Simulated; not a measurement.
# Fe4B4, PBE with spin-orbit coupling: a self-consistent calculation at fixed positions

Program: an electronic-structure code (development build), plane waves with its own PAW datasets. The cell is a known structure type with other elements put in, at an estimated volume. It was generated, and needn't be a real material.

## Input

Lengths are in Å, energies in eV and positions fractional. Keys for the starting density, mixing and convergence are left out.

```yaml
crystal:
  lattice:
    - [4.03720524, 0.0, 0.0]
    - [0.0, 5.36146657, 0.0]
    - [0.0, 0.0, 3.38172196]
  atoms:
    - { symbol: Fe, position: [0.125, 0.18, 0.25], spin: 4, spin_axis: [1.0, 0.0, 0.0] }
    - { symbol: Fe, position: [0.875, 0.82, 0.75], spin: 4, spin_axis: [1.0, 0.0, 0.0] }
    - { symbol: Fe, position: [0.625, 0.32, 0.75], spin: 4, spin_axis: [1.0, 0.0, 0.0] }
    - { symbol: Fe, position: [0.375, 0.68, 0.25], spin: 4, spin_axis: [1.0, 0.0, 0.0] }
    - { symbol: B, position: [0.64, 0.037, 0.25] }
    - { symbol: B, position: [0.36, 0.963, 0.75] }
    - { symbol: B, position: [0.14, 0.463, 0.75] }
    - { symbol: B, position: [0.86, 0.537, 0.25] }
kpoints:
  mp_grid: { grid: [5, 4, 5], shift: [0.5, 0.5, 0.0] }
magnetization:
  noncollinear: true
  spin_orbit: true
scf:
  occupations: { method: fermi_dirac }
hamiltonian:
  pseudopotentials: { kind: paw_fr }
  xc: pbe
basis:
  ecutwfc: 420
```

## Result

- Free energy: -18547.9720 eV per cell, -2318.4965 eV per atom (its zero depends on the PAW datasets)
- Energy extrapolated to zero smearing: -18547.8760 eV per cell
- Valence electrons: 76
- k-points at the start of the run: 18
- Spin: spinor wavefunctions
- Total spin moment of the cell: about (4.5, 0.0, 0.0) μB

Electrons near each atom are the smooth valence density's integral over a sphere (radii in Å: Fe 1.40, B 1.15). The spheres may overlap, only waves up to 11 Å⁻¹ are summed, and the values aren't ionic charges. The spin moments are the program's own, under a smooth weight round each atom that overlaps its neighbours', so an atom can show some of a neighbour's spin and they needn't add up to the total.

| Atom | Electrons | Spin moment (x, y, z), μB |
|---|---|---|
| Fe 1 | 16.15 | 1.17, 0.01, 0.00 |
| Fe 2 | 16.15 | 1.17, 0.01, 0.00 |
| Fe 3 | 16.15 | 1.17, -0.01, 0.00 |
| Fe 4 | 16.15 | 1.17, -0.01, 0.00 |
| B 5 | 2.95 | 0.01, 0.00, 0.00 |
| B 6 | 2.95 | 0.01, 0.00, 0.00 |
| B 7 | 2.95 | 0.01, 0.00, 0.00 |
| B 8 | 2.95 | 0.01, 0.00, 0.00 |

Long-wave Fourier components of the smooth valence density, as its integral over the cell times exp(-iG·r), in electrons:

| h k l | d, Å | Re | Im |
|---|---|---|---|
| 1 1 0 | 3.225 | 10.7 | 0.00 |
| 1 -1 0 | 3.225 | 10.7 | 0.00 |
| 0 2 0 | 2.681 | -23.3 | 0.00 |
| 1 0 1 | 2.592 | -26.2 | 0.00 |
| 1 0 -1 | 2.592 | 26.2 | 0.00 |
| 1 1 1 | 2.334 | -24.1 | 0.00 |
| 1 1 -1 | 2.334 | 24.1 | 0.00 |
| 1 -1 1 | 2.334 | 24.1 | 0.00 |
| 1 -1 -1 | 2.334 | -24.1 | 0.00 |
| 1 2 0 | 2.233 | -19.2 | 0.00 |
| 1 -2 0 | 2.233 | 19.2 | 0.00 |
| 0 2 1 | 2.101 | -28.1 | 0.00 |
| 0 2 -1 | 2.101 | 28.1 | 0.00 |
| 2 0 0 | 2.019 | -0.39 | 0.00 |

This state isn't known to be the ground state.
